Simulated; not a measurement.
# SbSr3O, a composed functional: a self-consistent calculation at fixed positions

Program: an electronic-structure code (development build), plane waves with its own PAW datasets. The cell is a known structure type with other elements put in, then strained and with its atoms displaced. It was generated, and needn't be a real material.

## Input

Lengths are in Å, energies in eV and positions fractional. Keys for the starting density, mixing and convergence are left out.

```yaml
crystal:
  lattice:
    - [5.06763, -0.00884, 0.02141]
    - [-0.00884, 5.181485, -0.060776]
    - [0.02141, -0.060776, 5.24442]
  atoms:
    - { symbol: Sb, position: [0.487728, 0.481894, 0.497033] }
    - { symbol: Sr, position: [0.479611, 0.003613, 0.994274] }
    - { symbol: Sr, position: [0.015713, 0.516539, 0.005787] }
    - { symbol: Sr, position: [0.995666, 0.005997, 0.482104] }
    - { symbol: O, position: [0.010615, 0.019618, 0.978228] }
kpoints:
  mp_grid: { grid: [4, 4, 4], shift: [0.0, 0.0, 0.0] }
magnetization:
  spin_polarized: false
scf:
  occupations: { method: fermi_dirac }
  lower_state_search: "off"
hamiltonian:
  pseudopotentials: { kind: paw }
  xc: { exchange: { slater: 0.53, pbe: 0.47 }, correlation: lyp }
basis:
  ecutwfc: 420
```

## Result

- Free energy: -17337.0727 eV per cell, -3467.4145 eV per atom (its zero depends on the PAW datasets)
- Energy extrapolated to zero smearing: -17337.0377 eV per cell
- Valence electrons: 51
- k-points at the start of the run: 36
- Spin: not polarised

Electrons near each atom are the smooth valence density's integral over a sphere (radii in Å: Sb 1.40, Sr 1.40, O 0.95). The spheres may overlap, only waves up to 11 Å⁻¹ are summed, and the values aren't ionic charges.

| Atom | Electrons |
|---|---|
| Sb 1 | 13.13 |
| Sr 2 | 8.12 |
| Sr 3 | 8.09 |
| Sr 4 | 8.08 |
| O 5 | 5.60 |

Long-wave Fourier components of the smooth valence density, as its integral over the cell times exp(-iG·r), in electrons:

| h k l | d, Å | Re | Im |
|---|---|---|---|
| 0 0 1 | 5.243 | 0.43 | -0.29 |
| 0 1 0 | 5.180 | 0.51 | -1.80 |
| 1 0 0 | 5.067 | 0.46 | -2.78 |
| 0 1 -1 | 3.729 | 9.68 | 0.58 |
| 1 0 1 | 3.659 | 9.75 | -1.13 |
| 0 1 1 | 3.643 | 9.71 | 1.88 |
| 1 0 -1 | 3.629 | 9.61 | -0.82 |
| 1 -1 0 | 3.628 | 9.73 | -0.60 |
| 1 1 0 | 3.616 | 9.55 | 1.46 |
| 1 -1 1 | 3.015 | -18.1 | -0.50 |
| 1 1 -1 | 2.992 | -18.0 | -1.97 |
| 1 1 1 | 2.963 | -17.4 | -2.09 |
| 1 -1 -1 | 2.953 | -17.7 | -0.38 |
| 0 0 2 | 2.622 | 23.4 | 2.29 |

This state isn't known to be the ground state.
